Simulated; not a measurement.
# PrO2, PBEsol +U with spin-orbit coupling: a self-consistent calculation at fixed positions

Program: an electronic-structure code (development build), plane waves with its own PAW datasets. The cell is a known structure type with other elements put in, at an estimated volume. It was generated, and needn't be a real material.

## Input

Lengths are in Å, energies in eV and positions fractional. Keys for the starting density, mixing and convergence are left out.

```yaml
crystal:
  lattice:
    - [0.0, 2.73996675, 2.73996675]
    - [2.73996675, 0.0, 2.73996675]
    - [2.73996675, 2.73996675, 0.0]
  atoms:
    - { symbol: Pr, position: [0.0, 0.0, 0.0] }
    - { symbol: O, position: [0.25, 0.25, 0.25] }
    - { symbol: O, position: [0.75, 0.75, 0.75] }
kpoints:
  mp_grid: { grid: [6, 6, 6], shift: [0.0, 0.0, 0.0] }
magnetization:
  noncollinear: true
  spin_orbit: true
scf:
  occupations: { method: fermi_dirac, width: 0.0142 }
hamiltonian:
  pseudopotentials: { kind: paw_fr }
  xc: pbesol
  hubbard:
    projectors: all-electron-ortho-atomic
    sites: [{ species: Pr, l: f, u_eff: 6.36 }]
basis:
  ecutwfc: 420
```

## Result

- Free energy: -7970.7587 eV per cell, -2656.9196 eV per atom (its zero depends on the PAW datasets)
- Energy extrapolated to zero smearing: -7970.7574 eV per cell
- Valence electrons: 25
- k-points at the start of the run: 112 (the crystal's symmetry wasn't imposed)
- Spin: spinor wavefunctions, with every site's spin moment under 0.01 μB

Electrons near each atom are the smooth valence density's integral over a sphere (radii in Å: Pr 1.40, O 0.95). The spheres may overlap, only waves up to 11 Å⁻¹ are summed, and the values aren't ionic charges.

| Atom | Electrons |
|---|---|
| Pr 1 | 10.45 |
| O 2 | 5.63 |
| O 3 | 5.63 |

Eigenvalues of the Hubbard occupation matrices (spin and orbital together):

- Pr 1 4f: 0.01 0.01 0.02 0.02 0.02 0.02 0.02 0.02 0.02 0.02 0.07 0.07 0.84 0.84

Long-wave Fourier components of the smooth valence density, as its integral over the cell times exp(-iG·r), in electrons:

| h k l | d, Å | Re | Im |
|---|---|---|---|
| 0 0 1 | 3.164 | 5.98 | 0.00 |
| 0 1 0 | 3.164 | 5.98 | 0.00 |
| 1 0 0 | 3.164 | 5.98 | 0.00 |
| 1 1 1 | 3.164 | 5.98 | 0.00 |
| 0 1 1 | 2.740 | -3.65 | 0.00 |
| 1 0 1 | 2.740 | -3.65 | 0.00 |
| 1 1 0 | 2.740 | -3.65 | 0.00 |
| 1 2 1 | 1.937 | 7.83 | 0.00 |
| 2 1 1 | 1.937 | 7.83 | 0.00 |
| 0 1 -1 | 1.937 | 7.84 | 0.00 |
| 1 0 -1 | 1.937 | 7.84 | 0.00 |
| 1 1 2 | 1.937 | 7.84 | 0.00 |
| 1 -1 0 | 1.937 | 7.83 | 0.00 |
| 0 1 2 | 1.652 | 1.03 | 0.00 |

A later search on this cell and these settings reached a state 257 meV per atom lower, so the state above isn't the ground state. An open f shell has many self-consistent states, and a run often ends in a higher one.
